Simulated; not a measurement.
# O6Sr4Cu2, PBE +U: a self-consistent calculation at fixed positions

Program: an electronic-structure code (development build), plane waves with its own PAW datasets. The cell matches entry 1530992 of the Crystallography Open Database, at 1.037 times its volume per atom.

## Input

Lengths are in Å, energies in eV and positions fractional. Keys for the starting density, mixing and convergence are left out.

```yaml
crystal:
  lattice:
    - [0.0, 0.0, 3.54576497]
    - [12.870807, 0.0, 0.0]
    - [0.0, 3.9634794, 0.0]
  atoms:
    - { symbol: O, position: [0.0, 0.0, 0.0] }
    - { symbol: O, position: [0.5, 0.5, 0.5] }
    - { symbol: Sr, position: [0.0, 0.3521, 0.5] }
    - { symbol: Sr, position: [0.5, 0.8521, 0.0] }
    - { symbol: Sr, position: [0.0, 0.6479, 0.5] }
    - { symbol: Sr, position: [0.5, 0.1479, 0.0] }
    - { symbol: Cu, position: [0.0, 0.0, 0.5] }
    - { symbol: Cu, position: [0.5, 0.5, 0.0] }
    - { symbol: O, position: [0.0, 0.1547, 0.5] }
    - { symbol: O, position: [0.5, 0.6547, 0.0] }
    - { symbol: O, position: [0.0, 0.8453, 0.5] }
    - { symbol: O, position: [0.5, 0.3453, 0.0] }
kpoints:
  mp_grid: { grid: [5, 2, 5], shift: [0.5, 0.0, 0.5] }
magnetization:
  spin_polarized: true
scf:
  occupations: { method: fermi_dirac, width: 0.1048 }
hamiltonian:
  pseudopotentials: { kind: paw }
  xc: pbe
  hubbard:
    projectors: all-electron-ortho-atomic
    sites: [{ species: Cu, l: d, u_eff: 5.03 }]
basis:
  ecutwfc: 420
```

## Result

- Free energy: -30839.8545 eV per cell, -2569.9879 eV per atom (its zero depends on the PAW datasets)
- Energy extrapolated to zero smearing: -30839.8189 eV per cell
- Valence electrons: 114
- k-points at the start of the run: 26 (the crystal's symmetry wasn't imposed)
- Spin: collinear
- Total spin moment of the cell: about 0.0 μB

Electrons near each atom are the smooth valence density's integral over a sphere (radii in Å: O 0.95, Sr 1.40, Cu 1.40). The spheres may overlap, only waves up to 11 Å⁻¹ are summed, and the values aren't ionic charges. The spin moments are the program's own, from other spheres that don't overlap.

| Atom | Electrons | Spin moment, μB |
|---|---|---|
| O 1 | 5.64 | 0.03 |
| O 2 | 5.64 | -0.03 |
| Sr 3 | 8.12 | 0.00 |
| Sr 4 | 8.12 | 0.00 |
| Sr 5 | 8.12 | 0.00 |
| Sr 6 | 8.12 | 0.00 |
| Cu 7 | 18.98 | 0.10 |
| Cu 8 | 18.98 | -0.10 |
| O 9 | 5.60 | 0.02 |
| O 10 | 5.60 | -0.02 |
| O 11 | 5.60 | 0.02 |
| O 12 | 5.60 | -0.02 |

Long-wave Fourier components of the smooth valence density, as its integral over the cell times exp(-iG·r), in electrons:

| h k l | d, Å | Re | Im |
|---|---|---|---|
| 0 2 0 | 6.435 | 29.3 | 0.00 |
| 0 1 1 | 3.788 | -18.8 | 0.00 |
| 0 1 -1 | 3.788 | -18.8 | 0.00 |
| 1 1 0 | 3.418 | 38.6 | 0.00 |
| 1 -1 0 | 3.418 | 38.6 | 0.00 |
| 0 4 0 | 3.218 | 8.15 | 0.00 |
| 0 3 1 | 2.911 | -19.2 | 0.00 |
| 0 3 -1 | 2.911 | -19.2 | 0.00 |
| 1 3 0 | 2.733 | 35.2 | 0.00 |
| 1 -3 0 | 2.733 | 35.2 | 0.00 |
| 1 0 1 | 2.643 | -51.4 | 0.00 |
| 1 0 -1 | 2.643 | -51.4 | 0.00 |
| 1 2 1 | 2.445 | -8.82 | 0.00 |
| 1 2 -1 | 2.445 | -8.82 | 0.00 |

This state isn't known to be the ground state.
